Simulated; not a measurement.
# S6P2Hg2, PBE: a self-consistent calculation at fixed positions

Program: an electronic-structure code (development build), plane waves with its own PAW datasets. The cell matches entry 1537461 of the Crystallography Open Database, at 1.016 times its volume per atom.

## Input

Lengths are in Å, energies in eV and positions fractional. Keys for the starting density, mixing and convergence are left out.

```yaml
crystal:
  lattice:
    - [6.285376, 0.0, 0.0]
    - [-3.066494, 5.498096, 0.0]
    - [-1.937388, -1.96789, 6.610402]
  atoms:
    - { symbol: S, position: [0.0761, 0.3345, 0.1901] }
    - { symbol: S, position: [0.9239, 0.6655, 0.8099] }
    - { symbol: S, position: [0.2883, 0.2543, 0.7368] }
    - { symbol: S, position: [0.7117, 0.7457, 0.2632] }
    - { symbol: S, position: [0.5024, 0.1401, 0.2804] }
    - { symbol: S, position: [0.4976, 0.8599, 0.7196] }
    - { symbol: P, position: [0.4546, 0.4375, 0.3312] }
    - { symbol: P, position: [0.5454, 0.5625, 0.6688] }
    - { symbol: Hg, position: [0.8822, 0.2511, 0.661] }
    - { symbol: Hg, position: [0.1178, 0.7489, 0.339] }
kpoints:
  mp_grid: { grid: [4, 4, 3], shift: [0.5, 0.5, 0.5] }
magnetization:
  spin_polarized: false
scf:
  occupations: { method: fermi_dirac }
  lower_state_search: "off"
hamiltonian:
  pseudopotentials: { kind: paw }
  xc: pbe
basis:
  ecutwfc: 420
```

## Result

- Free energy: -34552.4710 eV per cell, -3455.2471 eV per atom (its zero depends on the PAW datasets)
- Energy extrapolated to zero smearing: -34552.4710 eV per cell
- Valence electrons: 86
- k-points at the start of the run: 24
- Spin: not polarised

Electrons near each atom are the smooth valence density's integral over a sphere (radii in Å: S 1.32, P 1.39, Hg 1.40). The spheres may overlap, only waves up to 11 Å⁻¹ are summed, and the values aren't ionic charges.

| Atom | Electrons |
|---|---|
| S 1 | 5.40 |
| S 2 | 5.40 |
| S 3 | 5.43 |
| S 4 | 5.43 |
| S 5 | 5.39 |
| S 6 | 5.39 |
| P 7 | 5.41 |
| P 8 | 5.41 |
| Hg 9 | 18.54 |
| Hg 10 | 18.54 |

Long-wave Fourier components of the smooth valence density, as the integral over the cell of the density times exp(-iG·r), in electrons:

| h k l | d, Å | Re | Im |
|---|---|---|---|
| 0 0 1 | 6.610 | -21.8 | 0.00 |
| 1 -1 0 | 5.396 | -13.5 | 0.00 |
| 0 1 0 | 5.270 | -5.69 | 0.00 |
| 1 0 0 | 5.095 | 15.0 | 0.00 |
| 1 0 -1 | 5.044 | 10.5 | 0.00 |
| 0 1 -1 | 4.850 | -20.3 | 0.00 |
| 1 -1 -1 | 4.406 | 25.6 | 0.00 |
| 1 -1 1 | 3.986 | -7.77 | 0.00 |
| 0 1 1 | 3.645 | 18.8 | 0.00 |
| 1 0 1 | 3.461 | -18.8 | 0.00 |
| 1 0 -2 | 3.413 | -18.2 | 0.00 |
| 0 0 2 | 3.305 | -29.4 | 0.00 |
| 0 1 -2 | 3.248 | 26.1 | 0.00 |
| 1 1 -1 | 3.176 | -29.8 | 0.00 |

This state isn't known to be the ground state.
